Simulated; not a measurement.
# Cu2K2F2, a composed functional: a self-consistent calculation at fixed positions

Program: an electronic-structure code (development build), plane waves with its own PAW datasets. The cell is a known structure type with other elements put in, at an estimated volume. It was generated, and needn't be a real material.

## Input

Lengths are in Å, energies in eV and positions fractional. Keys for the starting density, mixing and convergence are left out.

```yaml
crystal:
  lattice:
    - [1.991916, 3.450097, 0.0]
    - [-1.991916, 3.450097, 0.0]
    - [0.0, 0.0, 8.887697]
  atoms:
    - { symbol: Cu, position: [0.3333, 0.3334, 0.75] }
    - { symbol: Cu, position: [0.6666, 0.6667, 0.25] }
    - { symbol: K, position: [0.0, 0.0, 0.0] }
    - { symbol: K, position: [0.0, 0.0, 0.5] }
    - { symbol: F, position: [0.3333, 0.3334, 0.25] }
    - { symbol: F, position: [0.6666, 0.6667, 0.75] }
kpoints:
  mp_grid: { grid: [4, 4, 1], shift: [0, 0, 0] }
magnetization:
  spin_polarized: false
scf:
  occupations: { method: fermi_dirac }
hamiltonian:
  pseudopotentials: { kind: paw }
  xc: { exchange: pbe, correlation: pbe, exx: { coeff: 0.06 } }
basis:
  ecutwfc: 420
```

## Result

The hybrid ran on the mesh above. Its free energy and density were then corrected to a 5×5×2 mesh, by adding the change that a PBE run showed between the two meshes.

- Free energy: -17941.0314 eV per cell, -2990.1719 eV per atom (its zero depends on the PAW datasets)
- Valence electrons: 70
- k-points at the start of the run: 7
- Spin: not polarised

Electrons near each atom are the smooth valence density's integral over a sphere (radii in Å: Cu 1.40, K 1.40, F 0.96). The spheres may overlap, only waves up to 11 Å⁻¹ are summed, and the values aren't ionic charges.

| Atom | Electrons |
|---|---|
| Cu 1 | 18.12 |
| Cu 2 | 18.12 |
| K 3 | 7.87 |
| K 4 | 7.87 |
| F 5 | 6.62 |
| F 6 | 6.62 |

Long-wave Fourier components of the smooth valence density, as its integral over the cell times exp(-iG·r), in electrons:

| h k l | d, Å | Re | Im |
|---|---|---|---|
| 0 0 2 | 4.444 | -32.9 | 0.00 |
| 0 1 0 | 3.450 | -9.99 | 0.01 |
| 1 0 0 | 3.450 | -9.99 | -0.01 |
| 1 1 0 | 3.450 | -9.99 | 0.00 |
| 0 1 1 | 3.216 | 16.2 | -0.01 |
| 0 1 -1 | 3.216 | -16.2 | 0.01 |
| 1 0 1 | 3.216 | 16.2 | 0.01 |
| 1 0 -1 | 3.216 | -16.2 | -0.01 |
| 1 1 1 | 3.216 | -16.2 | 0.00 |
| 1 1 -1 | 3.216 | 16.2 | 0.00 |
| 0 1 2 | 2.725 | 28.3 | -0.01 |
| 0 1 -2 | 2.725 | 28.3 | -0.01 |
| 1 0 2 | 2.725 | 28.3 | 0.01 |
| 1 0 -2 | 2.725 | 28.3 | 0.01 |

This state isn't known to be the ground state.
